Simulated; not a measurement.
# Au8In4Rb2, a composed functional: a self-consistent calculation at fixed positions

Program: an electronic-structure code (development build), plane waves with its own PAW datasets. The cell is a slab in vacuum. It was generated, and needn't be a real material.

## Input

Lengths are in Å, energies in eV and positions fractional. Keys for the starting density, mixing and convergence are left out.

```yaml
crystal:
  lattice:
    - [7.461908, 0.0, 0.0]
    - [2.490638, -7.097457, 0.0]
    - [0.0, 0.0, 22.12754473]
  atoms:
    - { symbol: Au, position: [0.182727, 0.758919, 0.54024317] }
    - { symbol: Au, position: [0.510275, 0.113416, 0.60828691] }
    - { symbol: Au, position: [0.815148, 0.48643, 0.53290299] }
    - { symbol: Au, position: [0.465117, 0.112883, 0.43618803] }
    - { symbol: Au, position: [0.145158, 0.434881, 0.44172504] }
    - { symbol: Au, position: [0.500384, 0.796098, 0.53347995] }
    - { symbol: Au, position: [0.177909, 0.438188, 0.61558088] }
    - { symbol: Au, position: [0.830909, 0.092434, 0.52601304] }
    - { symbol: In, position: [0.506426, 0.422559, 0.5320465] }
    - { symbol: In, position: [0.834784, 0.78741, 0.61586339] }
    - { symbol: In, position: [0.167353, 0.143985, 0.526874] }
    - { symbol: In, position: [0.809128, 0.807053, 0.44507423] }
    - { symbol: Rb, position: [0.81991, 0.294457, 0.38413661] }
    - { symbol: Rb, position: [0.304148, 0.799457, 0.38872767] }
kpoints:
  mp_grid: { grid: [3, 3, 1], shift: [0.0, 0.0, 0.0] }
magnetization:
  spin_polarized: false
scf:
  occupations: { method: fermi_dirac }
  lower_state_search: "off"
hamiltonian:
  pseudopotentials: { kind: paw }
  xc: { exchange: { pbe: 0.14, slater: 0.86 }, correlation: lda }
efield:
  axis: 3
  dipole_correction: true
basis:
  ecutwfc: 420
```

## Result

- Free energy: -131659.3288 eV per cell, -9404.2378 eV per atom (its zero depends on the PAW datasets)
- Energy extrapolated to zero smearing: -131659.2398 eV per cell
- Valence electrons: 222
- k-points at the start of the run: 5
- Spin: not polarised

Electrons near each atom are the smooth valence density's integral over a sphere (radii in Å: Au 1.40, In 1.40, Rb 1.40). The spheres may overlap, only waves up to 11 Å⁻¹ are summed, and the values aren't ionic charges.

| Atom | Electrons |
|---|---|
| Au 1 | 17.87 |
| Au 2 | 17.75 |
| Au 3 | 17.88 |
| Au 4 | 17.78 |
| Au 5 | 17.75 |
| Au 6 | 17.94 |
| Au 7 | 17.70 |
| Au 8 | 17.84 |
| In 9 | 11.53 |
| In 10 | 11.36 |
| In 11 | 11.46 |
| In 12 | 11.40 |
| Rb 13 | 7.45 |
| Rb 14 | 7.46 |

Long-wave Fourier components of the smooth valence density, as its integral over the cell times exp(-iG·r), in electrons:

| h k l | d, Å | Re | Im |
|---|---|---|---|
| 0 0 1 | 22.128 | -198 | 23.3 |
| 0 0 2 | 11.064 | 136 | -37.0 |
| 0 0 3 | 7.376 | -63.5 | 37.2 |
| 0 1 0 | 7.098 | 1.38 | -5.74 |
| 1 0 0 | 7.041 | -5.99 | -5.88 |
| 0 1 1 | 6.758 | -4.38 | 1.71 |
| 0 1 -1 | 6.758 | 0.98 | 6.26 |
| 1 0 1 | 6.710 | 5.33 | 2.58 |
| 1 0 -1 | 6.710 | 5.15 | 5.51 |
| 1 1 0 | 6.112 | -33.3 | 21.6 |
| 0 1 2 | 5.974 | 7.97 | 3.73 |
| 0 1 -2 | 5.974 | -3.41 | -2.97 |
| 1 0 2 | 5.940 | -1.89 | 3.22 |
| 1 0 -2 | 5.940 | -4.20 | -1.87 |

This state isn't known to be the ground state.
